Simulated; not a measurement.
# S4GaInZn, a composed functional: a self-consistent calculation at fixed positions

Program: an electronic-structure code (development build), plane waves with its own PAW datasets. The cell is a known structure type with other elements put in, then strained and with its atoms displaced. It was generated, and needn't be a real material.

## Input

Lengths are in Å, energies in eV and positions fractional. Keys for the starting density, mixing and convergence are left out.

```yaml
crystal:
  lattice:
    - [3.882268, -0.029619, -0.027409]
    - [-1.966785, 3.367393, -0.02376]
    - [-0.089088, -0.14061, 12.755521]
  atoms:
    - { symbol: S, position: [0.002795, 0.012651, 0.32484] }
    - { symbol: S, position: [0.290418, 0.630557, 0.096488] }
    - { symbol: Ga, position: [0.291191, 0.623905, 0.273484] }
    - { symbol: In, position: [0.298827, 0.629214, 0.801562] }
    - { symbol: Zn, position: [0.008902, 0.965739, 0.523425] }
    - { symbol: S, position: [0.704894, 0.389561, 0.918303] }
    - { symbol: S, position: [0.380812, 0.663166, 0.612789] }
kpoints:
  mp_grid: { grid: [5, 5, 2], shift: [0.5, 0.5, 0.0] }
magnetization:
  spin_polarized: false
scf:
  occupations: { method: fermi_dirac }
  lower_state_search: "off"
hamiltonian:
  pseudopotentials: { kind: paw }
  xc:
    exchange: { pbe: { weight: 1.0, kappa: 1.176, mu: 0.1844 } }
    correlation: pbe
basis:
  ecutwfc: 420
```

## Result

- Free energy: -16235.8963 eV per cell, -2319.4138 eV per atom (its zero depends on the PAW datasets)
- Energy extrapolated to zero smearing: -16235.8553 eV per cell
- Valence electrons: 62
- k-points at the start of the run: 26
- Spin: not polarised

Electrons near each atom are the smooth valence density's integral over a sphere (radii in Å: S 1.32, Ga 1.40, In 1.40, Zn 1.40). The spheres may overlap, only waves up to 11 Å⁻¹ are summed, and the values aren't ionic charges.

| Atom | Electrons |
|---|---|
| S 1 | 5.44 |
| S 2 | 5.08 |
| Ga 3 | 12.30 |
| In 4 | 11.42 |
| Zn 5 | 11.05 |
| S 6 | 5.10 |
| S 7 | 5.35 |

Long-wave Fourier components of the smooth valence density, as its integral over the cell times exp(-iG·r), in electrons:

| h k l | d, Å | Re | Im |
|---|---|---|---|
| 0 0 1 | 12.752 | -6.55 | -0.81 |
| 0 0 2 | 6.376 | -7.46 | 5.46 |
| 0 0 3 | 4.251 | -7.24 | 12.3 |
| 1 -1 0 | 3.382 | -0.55 | 16.2 |
| 0 1 0 | 3.352 | -6.68 | 17.2 |
| 1 0 0 | 3.337 | 3.11 | -19.7 |
| 1 -1 -1 | 3.270 | -15.0 | 1.29 |
| 1 -1 1 | 3.268 | -9.28 | 0.10 |
| 0 1 -1 | 3.260 | -14.0 | -1.62 |
| 1 0 -1 | 3.247 | -6.56 | 3.81 |
| 0 1 1 | 3.224 | -11.8 | -3.61 |
| 1 0 1 | 3.210 | -13.4 | -1.55 |
| 0 0 4 | 3.188 | 9.53 | -20.6 |
| 0 1 -2 | 2.994 | 13.9 | -4.46 |

This state isn't known to be the ground state.
